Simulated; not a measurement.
# Cu4Rh8S16, PBEsol: a self-consistent calculation at fixed positions

Program: an electronic-structure code (development build), plane waves with its own PAW datasets. The cell is strained, with displaced atoms. It was generated, and needn't be a real material.

## Input

Lengths are in Å, energies in eV and positions fractional. Keys for the starting density, mixing and convergence are left out.

```yaml
crystal:
  lattice:
    - [-5.022248, 0.036961, 4.975226]
    - [4.840343, 0.171689, 4.793321]
    - [0.134728, 9.80745, 0.20865]
  atoms:
    - { symbol: Cu, position: [0.012094, 0.988568, 0.995743] }
    - { symbol: Cu, position: [0.504142, 0.470888, 0.516705] }
    - { symbol: Cu, position: [0.004237, 0.491246, 0.23571] }
    - { symbol: Cu, position: [0.492779, 0.973091, 0.725467] }
    - { symbol: Rh, position: [0.978944, 0.233058, 0.616554] }
    - { symbol: Rh, position: [0.535569, 0.722435, 0.150733] }
    - { symbol: Rh, position: [0.23472, 0.527548, 0.88784] }
    - { symbol: Rh, position: [0.762968, 0.010063, 0.378132] }
    - { symbol: Rh, position: [0.24808, 0.027698, 0.360946] }
    - { symbol: Rh, position: [0.724288, 0.502291, 0.850649] }
    - { symbol: Rh, position: [0.001982, 0.741583, 0.622176] }
    - { symbol: Rh, position: [0.525946, 0.233028, 0.141592] }
    - { symbol: S, position: [0.017771, 0.781731, 0.393059] }
    - { symbol: S, position: [0.521921, 0.258775, 0.899383] }
    - { symbol: S, position: [0.269459, 0.033071, 0.112047] }
    - { symbol: S, position: [0.790432, 0.551058, 0.638938] }
    - { symbol: S, position: [0.278136, 0.498834, 0.09499] }
    - { symbol: S, position: [0.750404, 0.008631, 0.618437] }
    - { symbol: S, position: [0.015285, 0.26222, 0.864249] }
    - { symbol: S, position: [0.489154, 0.764129, 0.358555] }
    - { symbol: S, position: [0.18794, 0.961206, 0.61116] }
    - { symbol: S, position: [0.677719, 0.48946, 0.121468] }
    - { symbol: S, position: [0.980139, 0.720099, 0.870086] }
    - { symbol: S, position: [0.502873, 0.246548, 0.347871] }
    - { symbol: S, position: [0.971959, 0.22301, 0.389646] }
    - { symbol: S, position: [0.501481, 0.691476, 0.90179] }
    - { symbol: S, position: [0.234622, 0.516422, 0.619867] }
    - { symbol: S, position: [0.744065, 0.979423, 0.143659] }
kpoints:
  mp_grid: { grid: [3, 3, 2], shift: [0.5, 0.5, 0.0] }
magnetization:
  spin_polarized: false
scf:
  occupations: { method: fermi_dirac }
  lower_state_search: "off"
hamiltonian:
  pseudopotentials: { kind: paw }
  xc: pbesol
basis:
  ecutwfc: 420
```

## Result

- Free energy: -91226.1621 eV per cell, -3258.0772 eV per atom (its zero depends on the PAW datasets)
- Energy extrapolated to zero smearing: -91225.9298 eV per cell
- Valence electrons: 308
- k-points at the start of the run: 10
- Spin: not polarised

Electrons near each atom are the smooth valence density's integral over a sphere (radii in Å: Cu 1.40, Rh 1.40, S 1.32). The spheres may overlap, only waves up to 11 Å⁻¹ are summed, and the values aren't ionic charges.

| Atom | Electrons |
|---|---|
| Cu 1 | 18.86 |
| Cu 2 | 18.62 |
| Cu 3 | 18.38 |
| Cu 4 | 18.53 |
| Rh 5 | 16.54 |
| Rh 6 | 17.18 |
| Rh 7 | 16.86 |
| Rh 8 | 16.78 |
| Rh 9 | 16.46 |
| Rh 10 | 16.93 |
| Rh 11 | 17.49 |
| Rh 12 | 17.23 |
| S 13 | 5.51 |
| S 14 | 5.42 |
| S 15 | 5.44 |
| S 16 | 6.08 |
| S 17 | 5.67 |
| S 18 | 5.65 |
| S 19 | 5.37 |
| S 20 | 5.57 |
| S 21 | 5.87 |
| S 22 | 6.36 |
| S 23 | 5.57 |
| S 24 | 5.82 |
| S 25 | 5.83 |
| S 26 | 5.77 |
| S 27 | 5.45 |
| S 28 | 5.55 |

Long-wave Fourier components of the smooth valence density, as its integral over the cell times exp(-iG·r), in electrons:

| h k l | d, Å | Re | Im |
|---|---|---|---|
| 0 0 1 | 9.798 | -3.85 | -2.07 |
| 1 0 0 | 7.069 | 0.57 | 6.14 |
| 0 1 0 | 6.805 | -1.17 | 0.99 |
| 1 0 1 | 5.763 | -9.35 | 9.18 |
| 0 1 1 | 5.725 | -26.4 | -8.39 |
| 1 0 -1 | 5.703 | -9.49 | -16.7 |
| 0 1 -1 | 5.463 | -5.64 | 17.4 |
| 1 -1 0 | 4.927 | 5.25 | -3.17 |
| 0 0 2 | 4.899 | -5.16 | -11.0 |
| 1 1 0 | 4.878 | 10.1 | 1.28 |
| 1 -1 -1 | 4.453 | 1.32 | 3.24 |
| 1 1 1 | 4.445 | 2.44 | 3.99 |
| 1 -1 1 | 4.352 | 5.06 | -3.88 |
| 1 1 -1 | 4.293 | -2.71 | -5.72 |

This state isn't known to be the ground state.
